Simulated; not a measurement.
# SnZr2N2H4, r2SCAN: a self-consistent calculation at fixed positions

Program: an electronic-structure code (development build), plane waves with its own PAW datasets. The cell is a known structure type with other elements put in, at an estimated volume. It was generated, and needn't be a real material.

## Input

Lengths are in Å, energies in eV and positions fractional. Keys for the starting density, mixing and convergence are left out.

```yaml
crystal:
  lattice:
    - [0.0, 3.431358, 0.0]
    - [5.647104, -1.715679, 0.0]
    - [1.441903, 0.0, -5.125289]
  atoms:
    - { symbol: Sn, position: [0.0, 0.0, 0.0] }
    - { symbol: Zr, position: [0.8812, 0.7624, 0.7537] }
    - { symbol: Zr, position: [0.1188, 0.2376, 0.2463] }
    - { symbol: "N", position: [0.6067, 0.2134, 0.7706] }
    - { symbol: "N", position: [0.3933, 0.7866, 0.2294] }
    - { symbol: H, position: [0.61, 0.22, 0.566] }
    - { symbol: H, position: [0.39, 0.78, 0.434] }
    - { symbol: H, position: [0.701, 0.402, 0.7762] }
    - { symbol: H, position: [0.299, 0.598, 0.2238] }
kpoints:
  mp_grid: { grid: [6, 4, 4], shift: [0.0, 0.0, 0.0] }
magnetization:
  spin_polarized: false
scf:
  occupations: { method: fermi_dirac }
  lower_state_search: "off"
hamiltonian:
  pseudopotentials: { kind: paw }
  xc: r2scan
basis:
  ecutwfc: 500
```

## Result

- Free energy: -15246.0615 eV per cell, -1694.0068 eV per atom (its zero depends on the PAW datasets)
- Energy extrapolated to zero smearing: -15245.9981 eV per cell
- Valence electrons: 52
- k-points at the start of the run: 52
- Spin: not polarised

Electrons near each atom are the smooth valence density's integral over a sphere (radii in Å: Sn 1.40, Zr 1.40, N 1.02, H 0.66). The spheres may overlap, only waves up to 11 Å⁻¹ are summed, and the values aren't ionic charges.

| Atom | Electrons |
|---|---|
| Sn 1 | 13.71 |
| Zr 2 | 10.62 |
| Zr 3 | 10.62 |
| N 4 | 5.16 |
| N 5 | 5.16 |
| H 6 | 0.88 |
| H 7 | 0.88 |
| H 8 | 0.91 |
| H 9 | 0.91 |

Long-wave Fourier components of the smooth valence density, as its integral over the cell times exp(-iG·r), in electrons:

| h k l | d, Å | Re | Im |
|---|---|---|---|
| 0 1 0 | 5.436 | 14.0 | 0.00 |
| 0 0 1 | 5.125 | 11.7 | 0.00 |
| 0 1 1 | 4.366 | 3.16 | 0.00 |
| 0 1 -1 | 3.309 | 13.7 | 0.00 |
| 1 0 0 | 3.272 | 11.5 | 0.00 |
| 1 -1 0 | 3.272 | 11.5 | 0.00 |
| 1 0 1 | 2.866 | -4.83 | 0.00 |
| 1 -1 -1 | 2.866 | -4.83 | 0.00 |
| 0 2 1 | 2.726 | 7.72 | 0.00 |
| 0 2 0 | 2.718 | -9.12 | 0.00 |
| 1 0 -1 | 2.661 | 19.7 | 0.00 |
| 1 -1 1 | 2.661 | 19.7 | 0.00 |
| 0 1 2 | 2.606 | 6.47 | 0.00 |
| 0 0 2 | 2.563 | -8.79 | 0.00 |

This state isn't known to be the ground state.
